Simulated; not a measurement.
# Gd2In8Au2, PBE: a self-consistent calculation at fixed positions

Program: an electronic-structure code (development build), plane waves with its own PAW datasets. The cell is a known structure type with other elements put in, then strained and with its atoms displaced. It was generated, and needn't be a real material.

## Input

Lengths are in Å, energies in eV and positions fractional. Keys for the starting density, mixing and convergence are left out.

```yaml
crystal:
  lattice:
    - [4.484696, -0.000257, 0.004152]
    - [2.242832, -8.396843, -0.010758]
    - [-0.006881, -0.011313, -7.417578]
  atoms:
    - { symbol: Gd, position: [0.800493, 0.455518, 0.747599] }
    - { symbol: Gd, position: [0.209957, 0.548342, 0.242604] }
    - { symbol: In, position: [0.936954, 0.134998, 0.757714] }
    - { symbol: In, position: [0.060156, 0.860379, 0.25889] }
    - { symbol: In, position: [0.50764, 0.989665, 0.011355] }
    - { symbol: In, position: [0.509051, 0.998674, 0.510079] }
    - { symbol: Au, position: [0.119622, 0.770216, 0.746196] }
    - { symbol: Au, position: [0.87694, 0.239416, 0.253398] }
    - { symbol: In, position: [0.325011, 0.378803, 0.942902] }
    - { symbol: In, position: [0.669169, 0.635847, 0.450949] }
    - { symbol: In, position: [0.686335, 0.629642, 0.047003] }
    - { symbol: In, position: [0.308002, 0.370747, 0.547047] }
kpoints:
  mp_grid: { grid: [4, 2, 3], shift: [0.5, 0.0, 0.0] }
magnetization:
  spin_polarized: false
scf:
  occupations: { method: fermi_dirac }
  lower_state_search: "off"
hamiltonian:
  pseudopotentials: { kind: paw }
  xc: pbe
basis:
  ecutwfc: 420
```

## Result

- Free energy: -89726.9702 eV per cell, -7477.2475 eV per atom (its zero depends on the PAW datasets)
- Energy extrapolated to zero smearing: -89726.1549 eV per cell
- Valence electrons: 178
- k-points at the start of the run: 12
- Spin: not polarised

Electrons near each atom are the smooth valence density's integral over a sphere (radii in Å: Gd 1.40, In 1.40, Au 1.40). The spheres may overlap, only waves up to 11 Å⁻¹ are summed, and the values aren't ionic charges.

| Atom | Electrons |
|---|---|
| Gd 1 | 16.40 |
| Gd 2 | 16.39 |
| In 3 | 11.52 |
| In 4 | 11.56 |
| In 5 | 11.36 |
| In 6 | 11.37 |
| Au 7 | 17.65 |
| Au 8 | 17.64 |
| In 9 | 11.74 |
| In 10 | 11.70 |
| In 11 | 11.74 |
| In 12 | 11.71 |

Long-wave Fourier components of the smooth valence density, as its integral over the cell times exp(-iG·r), in electrons:

| h k l | d, Å | Re | Im |
|---|---|---|---|
| 0 1 0 | 8.397 | -21.9 | 2.15 |
| 0 0 1 | 7.418 | -0.56 | 0.48 |
| 0 1 1 | 5.567 | 1.03 | 0.69 |
| 0 1 -1 | 5.551 | -3.29 | -0.16 |
| 1 1 0 | 4.333 | 6.51 | 0.29 |
| 1 0 0 | 4.333 | 11.5 | 0.87 |
| 0 2 0 | 4.198 | 7.46 | 2.59 |
| 1 0 -1 | 3.745 | 1.13 | -0.48 |
| 1 1 -1 | 3.743 | -4.37 | 0.81 |
| 1 1 1 | 3.740 | 4.88 | -0.33 |
| 1 0 1 | 3.737 | -1.85 | 1.52 |
| 0 0 2 | 3.709 | -23.6 | -1.04 |
| 0 2 1 | 3.659 | -9.91 | 0.99 |
| 0 2 -1 | 3.649 | 14.6 | -2.26 |

This state isn't known to be the ground state.
